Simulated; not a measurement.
# Mo2, a composed functional: a self-consistent calculation at fixed positions

Program: an electronic-structure code (development build), plane waves with its own PAW datasets. The cell is a known structure type with other elements put in, at an estimated volume. It was generated, and needn't be a real material.

## Input

Lengths are in Å, energies in eV and positions fractional. Keys for the starting density, mixing and convergence are left out.

```yaml
crystal:
  lattice:
    - [0.0, 0.0, 2.668392]
    - [2.445654, -2.445654, 1.334196]
    - [2.445654, 2.445654, -1.334196]
  atoms:
    - { symbol: Mo, position: [0.0, 0.0, 0.0] }
    - { symbol: Mo, position: [0.75, 0.5, 0.5] }
kpoints:
  mp_grid: { grid: [8, 5, 5], shift: [0.0, 0.0, 0.0] }
magnetization:
  spin_polarized: false
scf:
  occupations: { method: fermi_dirac }
  lower_state_search: "off"
hamiltonian:
  pseudopotentials: { kind: paw }
  xc: { exchange: r2scan, correlation: pbe }
basis:
  ecutwfc: 500
```

## Result

- Free energy: -9932.0721 eV per cell, -4966.0360 eV per atom (its zero depends on the PAW datasets)
- Energy extrapolated to zero smearing: -9932.0446 eV per cell
- Valence electrons: 28
- k-points at the start of the run: 63
- Spin: not polarised

Electrons near each atom are the smooth valence density's integral over a sphere (radii in Å: Mo 1.40). The spheres may overlap, only waves up to 11 Å⁻¹ are summed, and the values aren't ionic charges.

| Atom | Electrons |
|---|---|
| Mo 1 | 13.03 |
| Mo 2 | 13.03 |

Long-wave Fourier components of the smooth valence density, as its integral over the cell times exp(-iG·r), in electrons:

| h k l | d, Å | Re | Im |
|---|---|---|---|
| 0 1 1 | 2.446 | 12.0 | 0.00 |
| 0 1 -1 | 2.446 | 12.0 | 0.00 |
| 1 1 0 | 2.342 | 5.66 | -5.66 |
| 1 0 0 | 2.342 | 5.66 | 5.66 |
| 1 0 -1 | 2.342 | 5.66 | -5.66 |
| 1 1 -1 | 2.342 | 5.66 | 5.66 |
| 0 2 0 | 1.729 | 6.37 | 0.00 |
| 0 0 2 | 1.729 | 6.37 | 0.00 |
| 1 0 1 | 1.692 | 3.01 | -3.01 |
| 1 0 -2 | 1.692 | 3.01 | 3.01 |
| 1 1 1 | 1.692 | 3.01 | 3.01 |
| 1 2 0 | 1.692 | 3.01 | 3.01 |
| 1 2 -1 | 1.692 | 3.01 | -3.01 |
| 1 -1 0 | 1.692 | 3.01 | -3.01 |

This state isn't known to be the ground state.
